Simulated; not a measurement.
# EuHg2, a composed functional: a self-consistent calculation at fixed positions

Program: an electronic-structure code (development build), plane waves with its own PAW datasets. The cell is strained, with displaced atoms. It was generated, and needn't be a real material.

## Input

Lengths are in Å, energies in eV and positions fractional. Keys for the starting density, mixing and convergence are left out.

```yaml
crystal:
  lattice:
    - [4.845927, 0.028407, 0.052439]
    - [-2.398362, 4.189199, -0.040994]
    - [0.039092, -0.012718, 3.679978]
  atoms:
    - { symbol: Eu, position: [0.99309, 0.97916, 0.02833], spin: 7.0 }
    - { symbol: Hg, position: [0.342777, 0.682644, 0.494941] }
    - { symbol: Hg, position: [0.667758, 0.340061, 0.476769] }
kpoints:
  mp_grid: { grid: [3, 3, 3], shift: [0, 0, 0] }
magnetization:
  spin_polarized: true
scf:
  occupations: { method: fermi_dirac, width: 0.0401 }
hamiltonian:
  pseudopotentials: { kind: paw }
  xc:
    exchange: hjs_pbesol
    correlation: pbesol
    exx: { coeff: 0.279, omega: 0.231 }
basis:
  ecutwfc: 420
```

## Result

The hybrid ran on the mesh above. Its free energy and density were then corrected to a 4×4×5 mesh, by adding the change that a PBEsol run showed between the two meshes.

- Free energy: -36125.1776 eV per cell, -12041.7259 eV per atom (its zero depends on the PAW datasets)
- Valence electrons: 57
- k-points at the start of the run: 14
- Spin: collinear
- Total spin moment of the cell: about 7.8 μB

Electrons near each atom are the smooth valence density's integral over a sphere (radii in Å: Eu 1.40, Hg 1.40). The spheres may overlap, only waves up to 11 Å⁻¹ are summed, and the values aren't ionic charges. The spin moments are the program's own, from other spheres that don't overlap.

| Atom | Electrons | Spin moment, μB |
|---|---|---|
| Eu 1 | 14.90 | 7.00 |
| Hg 2 | 18.73 | 0.05 |
| Hg 3 | 18.73 | 0.05 |

Long-wave Fourier components of the smooth valence density, as its integral over the cell times exp(-iG·r), in electrons:

| h k l | d, Å | Re | Im |
|---|---|---|---|
| 1 0 0 | 4.219 | -3.87 | 1.08 |
| 0 1 0 | 4.203 | -2.45 | 2.68 |
| 1 -1 0 | 4.176 | -3.28 | -1.68 |
| 0 0 1 | 3.679 | -17.6 | -4.61 |
| 1 0 1 | 2.794 | 22.5 | -0.50 |
| 1 -1 1 | 2.792 | 19.4 | -1.06 |
| 0 1 -1 | 2.778 | 20.8 | 0.81 |
| 0 1 1 | 2.759 | 18.9 | -0.27 |
| 1 0 -1 | 2.752 | 19.7 | 0.66 |
| 1 -1 -1 | 2.731 | 21.6 | 0.17 |
| 1 1 0 | 2.438 | 27.8 | -0.73 |
| 2 -1 0 | 2.422 | 27.9 | -0.25 |
| 1 -2 0 | 2.413 | 27.5 | 0.48 |
| 2 0 0 | 2.110 | -0.99 | 1.08 |

This state isn't known to be the ground state.
